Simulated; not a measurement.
# Sm3Zn2As3, PBE: a self-consistent calculation at fixed positions

Program: an electronic-structure code (development build), plane waves with its own PAW datasets. The cell is a crystal's, with a point defect. It was generated, and needn't be a real material.

## Input

Lengths are in Å, energies in eV and positions fractional. Keys for the starting density, mixing and convergence are left out.

```yaml
crystal:
  lattice:
    - [0.046106, 4.465563, -0.045911]
    - [8.19945, -2.146068, -0.015649]
    - [2.791404, 0.09694, -6.388902]
  atoms:
    - { symbol: Sm, position: [0.131424, 0.297981, 0.405346] }
    - { symbol: Sm, position: [0.859935, 0.713212, 0.577473] }
    - { symbol: Sm, position: [0.005779, 0.009526, 0.98608] }
    - { symbol: Zn, position: [0.361777, 0.67593, 0.971031] }
    - { symbol: Zn, position: [0.68928, 0.349881, 0.034604] }
    - { symbol: As, position: [0.213198, 0.4064, 0.858367] }
    - { symbol: As, position: [0.507853, 0.972625, 0.674969] }
    - { symbol: As, position: [0.528368, 0.020133, 0.328707] }
kpoints:
  mp_grid: { grid: [4, 3, 3], shift: [0.5, 0.5, 0.5] }
magnetization:
  spin_polarized: true
scf:
  occupations: { method: cold, width: 0.1051 }
hamiltonian:
  pseudopotentials: { kind: paw }
  xc: pbe
basis:
  ecutwfc: 420
```

## Result

- Free energy: -45944.4444 eV per cell, -5743.0555 eV per atom (its zero depends on the PAW datasets)
- Energy extrapolated to zero smearing: -45944.4450 eV per cell
- Valence electrons: 117
- k-points at the start of the run: 18
- Spin: collinear
- Total spin moment of the cell: about 18.0 μB

Electrons near each atom are the smooth valence density's integral over a sphere (radii in Å: Sm 1.40, Zn 1.40, As 1.40). The spheres may overlap, only waves up to 11 Å⁻¹ are summed, and the values aren't ionic charges. The spin moments are the program's own, from other spheres that don't overlap.

| Atom | Electrons | Spin moment, μB |
|---|---|---|
| Sm 1 | 13.67 | 5.82 |
| Sm 2 | 13.69 | 5.80 |
| Sm 3 | 13.71 | 5.71 |
| Zn 4 | 11.13 | -0.02 |
| Zn 5 | 11.22 | 0.01 |
| As 6 | 14.12 | -0.03 |
| As 7 | 14.23 | -0.04 |
| As 8 | 14.19 | -0.04 |

Long-wave Fourier components of the smooth valence density, as its integral over the cell times exp(-iG·r), in electrons:

| h k l | d, Å | Re | Im |
|---|---|---|---|
| 0 1 0 | 7.519 | 11.1 | -6.72 |
| 0 0 1 | 6.375 | 7.80 | 10.2 |
| 0 1 1 | 6.272 | -25.8 | -11.9 |
| 1 0 0 | 4.292 | -4.95 | -7.51 |
| 1 -1 0 | 4.267 | -4.84 | 16.5 |
| 0 1 -1 | 4.111 | 0.99 | 0.62 |
| 0 2 1 | 4.029 | 5.39 | 9.99 |
| 1 0 1 | 3.807 | 6.57 | -6.45 |
| 0 2 0 | 3.760 | 10.1 | 12.9 |
| 1 -1 -1 | 3.713 | 9.33 | 1.52 |
| 0 1 2 | 3.484 | 7.91 | -3.61 |
| 1 -1 1 | 3.400 | 0.33 | 10.2 |
| 1 1 1 | 3.393 | 40.3 | -7.17 |
| 1 0 -1 | 3.356 | -3.65 | -8.84 |

This state isn't known to be the ground state. An open f shell has many self-consistent states, and a run often ends in a higher one.
